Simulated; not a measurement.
# C2, HSE06: a self-consistent calculation at fixed positions

Program: an electronic-structure code (development build), plane waves with its own PAW datasets. The system is an isolated atom, molecule or cluster in a periodic box.

## Input

Lengths are in Å, energies in eV and positions fractional. Keys for the starting density, mixing and convergence are left out.

```yaml
crystal:
  lattice:
    - [10.593878, 0.0, 0.0]
    - [0.0, 9.749201, 0.0]
    - [0.0, 0.0, 9.760821]
  atoms:
    - { symbol: C, position: [0.555794947, 0.524745478, 0.537523087], spin: 1.0 }
    - { symbol: C, position: [0.444205053, 0.475254522, 0.462476913], spin: 1.0 }
kpoints:
  mp_grid: { grid: [1, 1, 1], shift: [0, 0, 0] }
magnetization:
  spin_polarized: true
scf:
  occupations: { method: fermi_dirac }
hamiltonian:
  pseudopotentials: { kind: paw }
  xc: hse06
basis:
  ecutwfc: 420
```

## Result

- Free energy: -492.1816 eV per cell, -246.0908 eV per atom (its zero depends on the PAW datasets)
- Energy extrapolated to zero smearing: -492.1816 eV per cell
- Valence electrons: 8
- k-points at the start of the run: 1
- Spin: collinear
- Total spin moment of the cell: about 2.0 μB

Electrons near each atom are the smooth valence density's integral over a sphere (radii in Å: C 1.06). The spheres may overlap, only waves up to 11 Å⁻¹ are summed, and the values aren't ionic charges. The spin moments are the program's own, from other spheres that don't overlap.

| Atom | Electrons | Spin moment, μB |
|---|---|---|
| C 1 | 3.42 | 0.37 |
| C 2 | 3.42 | 0.37 |

Long-wave Fourier components of the smooth valence density, as its integral over the cell times exp(-iG·r), in electrons:

| h k l | d, Å | Re | Im |
|---|---|---|---|
| 1 0 0 | 10.594 | -7.08 | -0.05 |
| 0 0 1 | 9.761 | -7.29 | 0.06 |
| 0 1 0 | 9.749 | -7.43 | 0.05 |
| 1 0 1 | 7.178 | 5.86 | 0.00 |
| 1 0 -1 | 7.178 | 7.07 | 0.11 |
| 1 1 0 | 7.174 | 6.19 | 0.00 |
| 1 -1 0 | 7.174 | 6.98 | 0.09 |
| 0 1 1 | 6.898 | 6.47 | -0.08 |
| 0 1 -1 | 6.898 | 7.10 | 0.01 |
| 1 1 1 | 5.780 | -4.83 | 0.01 |
| 1 1 -1 | 5.780 | -6.50 | -0.05 |
| 1 -1 1 | 5.780 | -6.10 | -0.03 |
| 1 -1 -1 | 5.780 | -6.67 | -0.14 |
| 2 0 0 | 5.297 | 4.84 | 0.02 |

This state isn't known to be the ground state.
